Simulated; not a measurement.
# PdNiO2, LDA: a self-consistent calculation at fixed positions

Program: an electronic-structure code (development build), plane waves with its own PAW datasets. The cell is a known structure type with other elements put in, at an estimated volume. It was generated, and needn't be a real material.

## Input

Lengths are in Å, energies in eV and positions fractional. Keys for the starting density, mixing and convergence are left out.

```yaml
crystal:
  lattice:
    - [1.4217863, 2.46260435, 0.0]
    - [-1.4217863, 2.46260435, 0.0]
    - [0.0, -1.64173623, 5.95701031]
  atoms:
    - { symbol: Pd, position: [0.0, 0.0, 0.0], spin: 1, spin_axis: [1.0, 0.0, 0.0] }
    - { symbol: Ni, position: [0.5, 0.5, 0.5], spin: 2, spin_axis: [1.0, 0.0, 0.0] }
    - { symbol: O, position: [0.11215, 0.11215, 0.33645] }
    - { symbol: O, position: [0.88785, 0.88785, 0.66355] }
kpoints:
  mp_grid: { grid: [7, 7, 3], shift: [0.0, 0.0, 0.0] }
magnetization:
  noncollinear: true
  spin_orbit: false
  spin_spiral: { q: [0.473, 0.47, -0.168] }
scf:
  occupations: { method: fermi_dirac, width: 0.1267 }
hamiltonian:
  pseudopotentials: { kind: paw }
  xc: lda
basis:
  ecutwfc: 420
```

## Result

- Free energy: -13726.3994 eV per cell, -3431.5999 eV per atom (its zero depends on the PAW datasets)
- Energy extrapolated to zero smearing: -13726.3334 eV per cell
- Valence electrons: 48
- k-points at the start of the run: 74
- Spin: spinor wavefunctions, with every site's spin moment under 0.01 μB

Electrons near each atom are the smooth valence density's integral over a sphere (radii in Å: Pd 1.40, Ni 1.38, O 0.95). The spheres may overlap, only waves up to 11 Å⁻¹ are summed, and the values aren't ionic charges.

| Atom | Electrons |
|---|---|
| Pd 1 | 17.40 |
| Ni 2 | 18.85 |
| O 3 | 5.67 |
| O 4 | 5.67 |

Long-wave Fourier components of the smooth valence density, as its integral over the cell times exp(-iG·r), in electrons:

| h k l | d, Å | Re | Im |
|---|---|---|---|
| 0 0 1 | 5.957 | -6.29 | 0.00 |
| 0 0 2 | 2.978 | 21.0 | 0.00 |
| 0 1 0 | 2.440 | 3.09 | 0.00 |
| 1 0 0 | 2.440 | 3.09 | 0.00 |
| 1 1 -1 | 2.440 | 3.07 | 0.00 |
| 1 0 -1 | 2.374 | 22.2 | 0.00 |
| 0 1 -1 | 2.374 | 22.2 | 0.00 |
| 1 1 0 | 2.374 | 22.2 | 0.00 |
| 0 1 1 | 2.157 | 13.1 | 0.00 |
| 1 0 1 | 2.157 | 13.1 | 0.00 |
| 1 1 -2 | 2.157 | 13.1 | 0.00 |
| 0 1 -2 | 2.028 | -8.61 | 0.00 |
| 1 0 -2 | 2.028 | -8.61 | 0.00 |
| 1 1 1 | 2.028 | -8.62 | 0.00 |

This state isn't known to be the ground state.
